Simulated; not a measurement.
# LuO2Rb, r2SCAN: a self-consistent calculation at fixed positions

Program: an electronic-structure code (development build), plane waves with its own PAW datasets. The cell is a known structure type with other elements put in, at an estimated volume. It was generated, and needn't be a real material.

## Input

Lengths are in Å, energies in eV and positions fractional. Keys for the starting density, mixing and convergence are left out.

```yaml
crystal:
  lattice:
    - [3.469555, 0.0, 0.0]
    - [-1.734778, 3.004725, 0.0]
    - [-1.734778, 1.001575, 6.382368]
  atoms:
    - { symbol: Lu, position: [0.5, 0.5, 0.5] }
    - { symbol: O, position: [0.22, 0.78, 0.66] }
    - { symbol: O, position: [0.78, 0.22, 0.34] }
    - { symbol: Rb, position: [0.0, 0.0, 0.0] }
kpoints:
  mp_grid: { grid: [6, 6, 3], shift: [0.0, 0.0, 0.5] }
magnetization:
  spin_polarized: false
scf:
  occupations: { method: fermi_dirac }
  lower_state_search: "off"
hamiltonian:
  pseudopotentials: { kind: paw }
  xc: r2scan
basis:
  ecutwfc: 500
```

## Result

- Free energy: -19165.3410 eV per cell, -4791.3353 eV per atom (its zero depends on the PAW datasets)
- Energy extrapolated to zero smearing: -19165.3410 eV per cell
- Valence electrons: 46
- k-points at the start of the run: 34
- Spin: not polarised

Electrons near each atom are the smooth valence density's integral over a sphere (radii in Å: Lu 1.40, O 0.95, Rb 1.40). The spheres may overlap, only waves up to 11 Å⁻¹ are summed, and the values aren't ionic charges.

| Atom | Electrons |
|---|---|
| Lu 1 | 23.09 |
| O 2 | 5.73 |
| O 3 | 5.73 |
| Rb 4 | 7.52 |

Long-wave Fourier components of the smooth valence density, as its integral over the cell times exp(-iG·r), in electrons:

| h k l | d, Å | Re | Im |
|---|---|---|---|
| 0 0 1 | 6.382 | -21.5 | 0.00 |
| 0 0 2 | 3.191 | 18.2 | 0.00 |
| 0 1 0 | 2.968 | -11.2 | 0.00 |
| 1 0 0 | 2.968 | -11.2 | 0.00 |
| 1 -1 -1 | 2.968 | -11.2 | 0.00 |
| 1 0 -1 | 2.867 | 12.4 | 0.00 |
| 0 1 1 | 2.867 | 12.4 | 0.00 |
| 1 -1 0 | 2.867 | 12.4 | 0.00 |
| 0 1 -1 | 2.545 | 24.8 | 0.00 |
| 1 0 1 | 2.545 | 24.8 | 0.00 |
| 1 -1 -2 | 2.545 | 24.8 | 0.00 |
| 0 1 2 | 2.364 | -5.85 | 0.00 |
| 1 0 -2 | 2.364 | -5.85 | 0.00 |
| 1 -1 1 | 2.364 | -5.85 | 0.00 |

This state isn't known to be the ground state.
